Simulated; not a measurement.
# O6Pb2TeMg, LC-ωPBE: a self-consistent calculation at fixed positions

Program: an electronic-structure code (development build), plane waves with its own PAW datasets. The cell is strained, with displaced atoms. It was generated, and needn't be a real material.

## Input

Lengths are in Å, energies in eV and positions fractional. Keys for the starting density, mixing and convergence are left out.

```yaml
crystal:
  lattice:
    - [0.047099, 3.985773, 4.08328]
    - [3.892891, 0.109577, 4.020802]
    - [3.872632, 3.903036, 0.129836]
  atoms:
    - { symbol: O, position: [0.752123, 0.277258, 0.242332] }
    - { symbol: O, position: [0.272975, 0.7492, 0.238329] }
    - { symbol: O, position: [0.255727, 0.750574, 0.731553] }
    - { symbol: O, position: [0.737862, 0.237207, 0.762474] }
    - { symbol: O, position: [0.273888, 0.284939, 0.704792] }
    - { symbol: O, position: [0.712928, 0.752023, 0.251004] }
    - { symbol: Pb, position: [0.245675, 0.210125, 0.259228] }
    - { symbol: Pb, position: [0.776659, 0.7415, 0.771348] }
    - { symbol: Te, position: [0.447366, 0.545675, 0.517889] }
    - { symbol: Mg, position: [0.981674, 0.999292, 0.040254] }
kpoints:
  mp_grid: { grid: [2, 2, 2], shift: [0, 0, 0] }
magnetization:
  spin_polarized: false
scf:
  occupations: { method: gaussian, width: 0.0284 }
hamiltonian:
  pseudopotentials: { kind: paw }
  xc: lc_wpbe
basis:
  ecutwfc: 420
```

## Result

The hybrid ran on the mesh above. Its free energy and density were then corrected to a 4×4×4 mesh, by adding the change that a PBE run showed between the two meshes.

- Free energy: -36099.9780 eV per cell, -3609.9978 eV per atom (its zero depends on the PAW datasets)
- Valence electrons: 90
- k-points at the start of the run: 8
- Spin: not polarised

Electrons near each atom are the smooth valence density's integral over a sphere (radii in Å: O 0.95, Pb 1.40, Te 1.40, Mg 1.40). The spheres may overlap, only waves up to 11 Å⁻¹ are summed, and the values aren't ionic charges.

| Atom | Electrons |
|---|---|
| O 1 | 5.76 |
| O 2 | 5.93 |
| O 3 | 6.09 |
| O 4 | 5.71 |
| O 5 | 5.90 |
| O 6 | 5.83 |
| Pb 7 | 11.81 |
| Pb 8 | 11.81 |
| Te 9 | 16.62 |
| Mg 10 | 9.97 |

Long-wave Fourier components of the smooth valence density, as its integral over the cell times exp(-iG·r), in electrons:

| h k l | d, Å | Re | Im |
|---|---|---|---|
| 1 1 1 | 4.624 | -12.0 | -0.34 |
| 1 0 0 | 4.551 | -4.48 | -2.86 |
| 0 1 0 | 4.457 | -2.78 | 3.69 |
| 0 0 1 | 4.427 | -4.11 | -1.13 |
| 1 1 0 | 3.983 | 11.3 | -0.36 |
| 1 0 1 | 3.886 | 10.4 | 7.09 |
| 0 1 1 | 3.859 | 9.73 | -6.53 |
| 2 1 1 | 2.852 | 20.5 | -0.07 |
| 1 2 1 | 2.795 | 19.5 | -0.27 |
| 1 0 -1 | 2.748 | 19.3 | 7.89 |
| 1 1 2 | 2.747 | 18.9 | -4.27 |
| 1 -1 0 | 2.730 | 18.1 | 4.22 |
| 0 1 -1 | 2.716 | 19.8 | 3.75 |
| 2 2 1 | 2.436 | 4.06 | 0.59 |

This state isn't known to be the ground state.
